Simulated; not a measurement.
# Zn2Cu3AgF8, PBE: a self-consistent calculation at fixed positions

Program: an electronic-structure code (development build), plane waves with its own PAW datasets. The cell is a crystal's, with a point defect. It was generated, and needn't be a real material.

## Input

Lengths are in Å, energies in eV and positions fractional. Keys for the starting density, mixing and convergence are left out.

```yaml
crystal:
  lattice:
    - [0.085101, 4.634527, 4.626259]
    - [4.538509, 0.011971, 4.69939]
    - [4.458595, 4.627744, 0.091885]
  atoms:
    - { symbol: Zn, position: [0.99499, 0.002751, 0.99086] }
    - { symbol: Zn, position: [0.233881, 0.256839, 0.258707] }
    - { symbol: Cu, position: [0.623696, 0.630895, 0.610829] }
    - { symbol: Cu, position: [0.130696, 0.615428, 0.628976] }
    - { symbol: Ag, position: [0.614311, 0.625307, 0.105198] }
    - { symbol: Cu, position: [0.611746, 0.124814, 0.633409] }
    - { symbol: F, position: [0.362113, 0.368883, 0.379712] }
    - { symbol: F, position: [0.362989, 0.870774, 0.883523] }
    - { symbol: F, position: [0.379627, 0.377824, 0.87307] }
    - { symbol: F, position: [0.884621, 0.383969, 0.867483] }
    - { symbol: F, position: [0.867168, 0.371171, 0.376841] }
    - { symbol: F, position: [0.866334, 0.863707, 0.891326] }
    - { symbol: F, position: [0.346588, 0.878156, 0.380295] }
    - { symbol: F, position: [0.884501, 0.87408, 0.370108] }
kpoints:
  mp_grid: { grid: [4, 4, 4], shift: [0.0, 0.0, 0.5] }
magnetization:
  spin_polarized: false
scf:
  occupations: { method: fermi_dirac }
  lower_state_search: "off"
hamiltonian:
  pseudopotentials: { kind: paw }
  xc: pbe
basis:
  ecutwfc: 420
```

## Result

- Free energy: -40567.8879 eV per cell, -2897.7063 eV per atom (its zero depends on the PAW datasets)
- Energy extrapolated to zero smearing: -40567.8065 eV per cell
- Valence electrons: 156
- k-points at the start of the run: 32
- Spin: not polarised

Electrons near each atom are the smooth valence density's integral over a sphere (radii in Å: Zn 1.40, Cu 1.40, Ag 1.40, F 0.96). The spheres may overlap, only waves up to 11 Å⁻¹ are summed, and the values aren't ionic charges.

| Atom | Electrons |
|---|---|
| Zn 1 | 11.51 |
| Zn 2 | 11.55 |
| Cu 3 | 18.07 |
| Cu 4 | 18.15 |
| Ag 5 | 18.10 |
| Cu 6 | 18.08 |
| F 7 | 6.69 |
| F 8 | 6.70 |
| F 9 | 6.67 |
| F 10 | 6.69 |
| F 11 | 6.68 |
| F 12 | 6.68 |
| F 13 | 6.67 |
| F 14 | 6.66 |

Long-wave Fourier components of the smooth valence density, as its integral over the cell times exp(-iG·r), in electrons:

| h k l | d, Å | Re | Im |
|---|---|---|---|
| 1 1 1 | 5.343 | -12.1 | -15.0 |
| 0 1 0 | 5.325 | -14.6 | 13.5 |
| 1 0 0 | 5.210 | -13.1 | 10.0 |
| 0 0 1 | 5.200 | -13.6 | 16.1 |
| 1 0 1 | 4.625 | -0.66 | -0.81 |
| 1 1 0 | 4.614 | -0.78 | 0.54 |
| 0 1 1 | 4.454 | 0.48 | 0.26 |
| 2 1 1 | 3.273 | 15.0 | 3.86 |
| 1 2 1 | 3.264 | 15.5 | 2.06 |
| 0 1 -1 | 3.260 | 18.8 | 2.57 |
| 1 1 2 | 3.210 | 19.6 | -5.51 |
| 1 -1 0 | 3.207 | 15.7 | 1.66 |
| 1 0 -1 | 3.148 | 18.4 | 4.59 |
| 2 2 1 | 2.806 | 27.8 | -27.7 |

This state isn't known to be the ground state.
